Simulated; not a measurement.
# Mo2Cl2, r2SCAN: a self-consistent calculation at fixed positions

Program: an electronic-structure code (development build), plane waves with its own PAW datasets. The cell is a known structure type with other elements put in, at an estimated volume. It was generated, and needn't be a real material.

## Input

Lengths are in Å, energies in eV and positions fractional. Keys for the starting density, mixing and convergence are left out.

```yaml
crystal:
  lattice:
    - [0.0, 4.148552, 0.0]
    - [4.148552, 0.0, 0.0]
    - [2.074276, 2.074276, -5.049851]
  atoms:
    - { symbol: Mo, position: [0.119, 0.119, 0.762] }
    - { symbol: Mo, position: [0.881, 0.881, 0.238] }
    - { symbol: Cl, position: [0.3356, 0.3356, 0.3288] }
    - { symbol: Cl, position: [0.6644, 0.6644, 0.6712] }
kpoints:
  mp_grid: { grid: [5, 5, 4], shift: [0.5, 0.5, 0.0] }
magnetization:
  spin_polarized: false
scf:
  occupations: { method: fermi_dirac }
  lower_state_search: "off"
hamiltonian:
  pseudopotentials: { kind: paw }
  xc: r2scan
basis:
  ecutwfc: 500
```

## Result

- Free energy: -12096.8489 eV per cell, -3024.2122 eV per atom (its zero depends on the PAW datasets)
- Energy extrapolated to zero smearing: -12096.7524 eV per cell
- Valence electrons: 42
- k-points at the start of the run: 33
- Spin: not polarised

Electrons near each atom are the smooth valence density's integral over a sphere (radii in Å: Mo 1.40, Cl 1.28). The spheres may overlap, only waves up to 11 Å⁻¹ are summed, and the values aren't ionic charges.

| Atom | Electrons |
|---|---|
| Mo 1 | 12.68 |
| Mo 2 | 12.68 |
| Cl 3 | 6.40 |
| Cl 4 | 6.40 |

Long-wave Fourier components of the smooth valence density, as its integral over the cell times exp(-iG·r), in electrons:

| h k l | d, Å | Re | Im |
|---|---|---|---|
| 0 0 1 | 5.050 | -3.30 | 0.00 |
| 0 1 0 | 3.837 | 9.36 | 0.00 |
| 0 1 1 | 3.837 | 9.36 | 0.00 |
| 1 0 0 | 3.837 | 9.36 | 0.00 |
| 1 0 1 | 3.837 | 9.36 | 0.00 |
| 1 1 1 | 2.933 | 21.9 | 0.00 |
| 1 -1 0 | 2.933 | 21.9 | 0.00 |
| 0 1 2 | 2.614 | -2.56 | 0.00 |
| 0 1 -1 | 2.614 | -2.56 | 0.00 |
| 1 0 2 | 2.614 | -2.56 | 0.00 |
| 1 0 -1 | 2.614 | -2.56 | 0.00 |
| 1 1 0 | 2.537 | -1.51 | 0.00 |
| 1 1 2 | 2.537 | -1.51 | 0.00 |
| 1 -1 1 | 2.537 | -1.51 | 0.00 |

This state isn't known to be the ground state.
